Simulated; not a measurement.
# Au3Hf2, PBE with spin-orbit coupling: a self-consistent calculation at fixed positions

Program: an electronic-structure code (development build), plane waves with its own PAW datasets. The cell is a known structure type with other elements put in, at an estimated volume. It was generated, and needn't be a real material.

## Input

Lengths are in Å, energies in eV and positions fractional. Keys for the starting density, mixing and convergence are left out.

```yaml
crystal:
  lattice:
    - [0.0, 4.954679, 0.0]
    - [4.355693, 0.0, 0.0]
    - [2.177847, 2.47734, -4.469165]
  atoms:
    - { symbol: Au, position: [0.0, 0.0, 0.0] }
    - { symbol: Au, position: [0.2536, 0.5, 0.0] }
    - { symbol: Au, position: [0.7464, 0.5, 0.0] }
    - { symbol: Hf, position: [0.697, 0.197, 0.606] }
    - { symbol: Hf, position: [0.303, 0.803, 0.394] }
kpoints:
  mp_grid: { grid: [4, 5, 4], shift: [0.0, 0.0, 0.0] }
magnetization:
  noncollinear: true
  spin_orbit: true
scf:
  occupations: { method: fermi_dirac }
hamiltonian:
  pseudopotentials: { kind: paw_fr }
  xc: pbe
basis:
  ecutwfc: 420
```

## Result

- Free energy: -71040.0042 eV per cell, -14208.0008 eV per atom (its zero depends on the PAW datasets)
- Energy extrapolated to zero smearing: -71039.9413 eV per cell
- Valence electrons: 109
- k-points at the start of the run: 27
- Spin: spinor wavefunctions, with every site's spin moment under 0.01 μB

Electrons near each atom are the smooth valence density's integral over a sphere (radii in Å: Au 1.40, Hf 1.40). The spheres may overlap, only waves up to 11 Å⁻¹ are summed, and the values aren't ionic charges.

| Atom | Electrons |
|---|---|
| Au 1 | 18.28 |
| Au 2 | 18.39 |
| Au 3 | 18.39 |
| Hf 4 | 23.75 |
| Hf 5 | 23.75 |

Long-wave Fourier components of the smooth valence density, as its integral over the cell times exp(-iG·r), in electrons:

| h k l | d, Å | Re | Im |
|---|---|---|---|
| 0 0 1 | 4.469 | 11.9 | 0.00 |
| 1 0 0 | 4.333 | 0.52 | 0.00 |
| 1 0 1 | 4.333 | 0.52 | 0.00 |
| 0 1 1 | 3.916 | -1.00 | 0.00 |
| 0 1 0 | 3.916 | -1.00 | 0.00 |
| 1 1 1 | 3.271 | -23.3 | 0.00 |
| 1 -1 0 | 3.271 | -23.3 | 0.00 |
| 1 1 2 | 2.640 | 35.5 | 0.00 |
| 1 1 0 | 2.640 | 35.5 | 0.00 |
| 1 -1 1 | 2.640 | 35.5 | 0.00 |
| 1 -1 -1 | 2.640 | 35.5 | 0.00 |
| 1 0 2 | 2.553 | 35.3 | 0.00 |
| 1 0 -1 | 2.553 | 35.3 | 0.00 |
| 2 0 1 | 2.477 | 20.3 | 0.00 |

This state isn't known to be the ground state.
